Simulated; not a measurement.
# AsTl, PBE: a self-consistent calculation at fixed positions

Program: an electronic-structure code (development build), plane waves with its own PAW datasets. The cell is a known structure type with other elements put in, then strained and with its atoms displaced. It was generated, and needn't be a real material.

## Input

Lengths are in Å, energies in eV and positions fractional. Keys for the starting density, mixing and convergence are left out.

```yaml
crystal:
  lattice:
    - [0.000743, 4.063409, -0.000298]
    - [4.059708, 0.000743, 0.000178]
    - [2.030086, 2.03231, -3.186905]
  atoms:
    - { symbol: As, position: [0.330625, 0.311087, 0.22397] }
    - { symbol: Tl, position: [0.991028, 0.037698, 0.925102] }
kpoints:
  mp_grid: { grid: [5, 5, 6], shift: [0.0, 0.5, 0.5] }
magnetization:
  spin_polarized: false
scf:
  occupations: { method: fermi_dirac }
  lower_state_search: "off"
hamiltonian:
  pseudopotentials: { kind: paw }
  xc: pbe
basis:
  ecutwfc: 420
```

## Result

- Free energy: -16298.7255 eV per cell, -8149.3627 eV per atom (its zero depends on the PAW datasets)
- Energy extrapolated to zero smearing: -16298.7097 eV per cell
- Valence electrons: 28
- k-points at the start of the run: 75
- Spin: not polarised

Electrons near each atom are the smooth valence density's integral over a sphere (radii in Å: As 1.40, Tl 1.40). The spheres may overlap, only waves up to 11 Å⁻¹ are summed, and the values aren't ionic charges.

| Atom | Electrons |
|---|---|
| As 1 | 14.19 |
| Tl 2 | 11.46 |

Long-wave Fourier components of the smooth valence density, as its integral over the cell times exp(-iG·r), in electrons:

| h k l | d, Å | Re | Im |
|---|---|---|---|
| 1 0 1 | 3.427 | -3.52 | 7.60 |
| 1 0 0 | 3.426 | 2.51 | -9.10 |
| 0 1 0 | 3.424 | 3.55 | -11.9 |
| 0 1 1 | 3.424 | -3.05 | 4.18 |
| 0 0 1 | 3.187 | 8.22 | -7.02 |
| 1 1 1 | 2.873 | 12.8 | 9.14 |
| 1 -1 0 | 2.871 | 15.9 | 0.72 |
| 1 1 2 | 2.134 | 9.46 | -1.09 |
| 1 1 0 | 2.134 | -0.54 | 5.09 |
| 1 -1 1 | 2.133 | 3.39 | -4.57 |
| 1 -1 -1 | 2.133 | 6.32 | 6.48 |
| 2 0 1 | 2.032 | 8.72 | 6.94 |
| 0 2 1 | 2.030 | 8.03 | 5.92 |
| 1 0 2 | 1.883 | 2.98 | 9.42 |

This state isn't known to be the ground state.
